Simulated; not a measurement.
# SrGa4, PBE: a self-consistent calculation at fixed positions

Program: an electronic-structure code (development build), plane waves with its own PAW datasets. The cell is strained, with displaced atoms. It was generated, and needn't be a real material.

## Input

Lengths are in Å, energies in eV and positions fractional. Keys for the starting density, mixing and convergence are left out.

```yaml
crystal:
  lattice:
    - [-0.011034, 4.444201, 0.018321]
    - [4.469534, -0.011034, -0.002937]
    - [2.232792, 2.194482, -5.341658]
  atoms:
    - { symbol: Sr, position: [0.018566, 0.997252, 0.995793] }
    - { symbol: Ga, position: [0.760537, 0.23636, 0.495876] }
    - { symbol: Ga, position: [0.253817, 0.742033, 0.492573] }
    - { symbol: Ga, position: [0.383011, 0.389655, 0.226916] }
    - { symbol: Ga, position: [0.614366, 0.592921, 0.759107] }
kpoints:
  mp_grid: { grid: [5, 5, 4], shift: [0.5, 0.0, 0.0] }
magnetization:
  spin_polarized: false
scf:
  occupations: { method: fermi_dirac }
  lower_state_search: "off"
hamiltonian:
  pseudopotentials: { kind: paw }
  xc: pbe
basis:
  ecutwfc: 420
```

## Result

- Free energy: -18678.3552 eV per cell, -3735.6710 eV per atom (its zero depends on the PAW datasets)
- Energy extrapolated to zero smearing: -18678.3338 eV per cell
- Valence electrons: 62
- k-points at the start of the run: 51
- Spin: not polarised

Electrons near each atom are the smooth valence density's integral over a sphere (radii in Å: Sr 1.40, Ga 1.40). The spheres may overlap, only waves up to 11 Å⁻¹ are summed, and the values aren't ionic charges.

| Atom | Electrons |
|---|---|
| Sr 1 | 8.00 |
| Ga 2 | 12.06 |
| Ga 3 | 12.06 |
| Ga 4 | 12.15 |
| Ga 5 | 12.16 |

Long-wave Fourier components of the smooth valence density, as its integral over the cell times exp(-iG·r), in electrons:

| h k l | d, Å | Re | Im |
|---|---|---|---|
| 0 0 1 | 5.349 | -13.0 | -0.53 |
| 0 1 1 | 4.126 | -8.05 | -1.15 |
| 0 1 0 | 4.122 | -10.3 | -0.80 |
| 1 0 0 | 4.116 | -9.09 | -0.89 |
| 1 0 1 | 4.092 | -9.93 | -1.37 |
| 1 -1 0 | 3.159 | 4.80 | 0.60 |
| 1 1 1 | 3.144 | 4.58 | 0.52 |
| 1 0 -1 | 2.793 | 14.2 | -0.95 |
| 0 1 2 | 2.789 | 15.7 | 1.94 |
| 0 1 -1 | 2.786 | 12.6 | 0.04 |
| 1 0 2 | 2.770 | 15.2 | 0.76 |
| 1 -1 -1 | 2.728 | 21.2 | -3.23 |
| 1 1 0 | 2.716 | 24.7 | 0.22 |
| 1 -1 1 | 2.712 | 24.3 | -1.75 |

This state isn't known to be the ground state.
